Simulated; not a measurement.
# SmO6C3H3, PBE: a self-consistent calculation at fixed positions

Program: an electronic-structure code (development build), plane waves with its own PAW datasets. The cell is strained, with displaced atoms. It was generated, and needn't be a real material.

## Input

Lengths are in Å, energies in eV and positions fractional. Keys for the starting density, mixing and convergence are left out.

```yaml
crystal:
  lattice:
    - [5.32482, 3.281299, 1.428384]
    - [-5.135795, 2.946681, 1.444771]
    - [-0.195276, -6.080093, 1.100767]
  atoms:
    - { symbol: Sm, position: [0.846759, 0.831682, 0.839559] }
    - { symbol: O, position: [0.950583, 0.543929, 0.956985] }
    - { symbol: O, position: [0.965178, 0.974574, 0.571103] }
    - { symbol: O, position: [0.569997, 0.970294, 0.978837] }
    - { symbol: O, position: [0.269594, 0.52473, 0.263458] }
    - { symbol: O, position: [0.267106, 0.264259, 0.522845] }
    - { symbol: O, position: [0.518766, 0.252839, 0.264935] }
    - { symbol: C, position: [0.246364, 0.705154, 0.250393] }
    - { symbol: C, position: [0.232027, 0.223274, 0.696765] }
    - { symbol: C, position: [0.686724, 0.22563, 0.226248] }
    - { symbol: H, position: [0.492094, 0.004343, 0.489232] }
    - { symbol: H, position: [0.4842, 0.490056, 0.004423] }
    - { symbol: H, position: [0.981929, 0.461244, 0.464081] }
kpoints:
  mp_grid: { grid: [5, 5, 5], shift: [0.5, 0.5, 0.5] }
magnetization:
  spin_polarized: false
scf:
  occupations: { method: fermi_dirac }
  lower_state_search: "off"
hamiltonian:
  pseudopotentials: { kind: paw }
  xc: pbe
basis:
  ecutwfc: 420
```

## Result

- Free energy: -12447.0734 eV per cell, -957.4672 eV per atom (its zero depends on the PAW datasets)
- Energy extrapolated to zero smearing: -12446.7097 eV per cell
- Valence electrons: 67
- k-points at the start of the run: 63
- Spin: not polarised

Electrons near each atom are the smooth valence density's integral over a sphere (radii in Å: Sm 1.40, O 0.95, C 1.06, H 0.66). The spheres may overlap, only waves up to 11 Å⁻¹ are summed, and the values aren't ionic charges.

| Atom | Electrons |
|---|---|
| Sm 1 | 13.54 |
| O 2 | 6.01 |
| O 3 | 6.01 |
| O 4 | 6.13 |
| O 5 | 6.10 |
| O 6 | 5.93 |
| O 7 | 5.98 |
| C 8 | 5.95 |
| C 9 | 5.56 |
| C 10 | 6.06 |
| H 11 | 0.86 |
| H 12 | 0.86 |
| H 13 | 0.89 |

Long-wave Fourier components of the smooth valence density, as its integral over the cell times exp(-iG·r), in electrons:

| h k l | d, Å | Re | Im |
|---|---|---|---|
| 1 0 -1 | 5.425 | 10.5 | -1.02 |
| 1 -1 0 | 5.222 | 9.82 | -0.83 |
| 0 1 -1 | 5.132 | 9.66 | 0.75 |
| 1 0 0 | 3.692 | 3.43 | 1.09 |
| 0 1 0 | 3.675 | 3.86 | -0.02 |
| 0 0 1 | 3.545 | 3.58 | 0.61 |
| 1 1 -1 | 3.114 | -10.8 | 14.4 |
| 2 -1 -1 | 3.111 | -4.26 | 0.19 |
| 1 1 -2 | 3.054 | -5.48 | -2.23 |
| 1 -1 -1 | 2.976 | -10.8 | -15.5 |
| 1 -2 1 | 2.945 | -5.48 | -2.76 |
| 1 -1 1 | 2.892 | -8.58 | 14.3 |
| 2 0 -1 | 2.721 | 13.0 | -0.89 |
| 2 0 -2 | 2.712 | 17.6 | -0.35 |

This state isn't known to be the ground state.
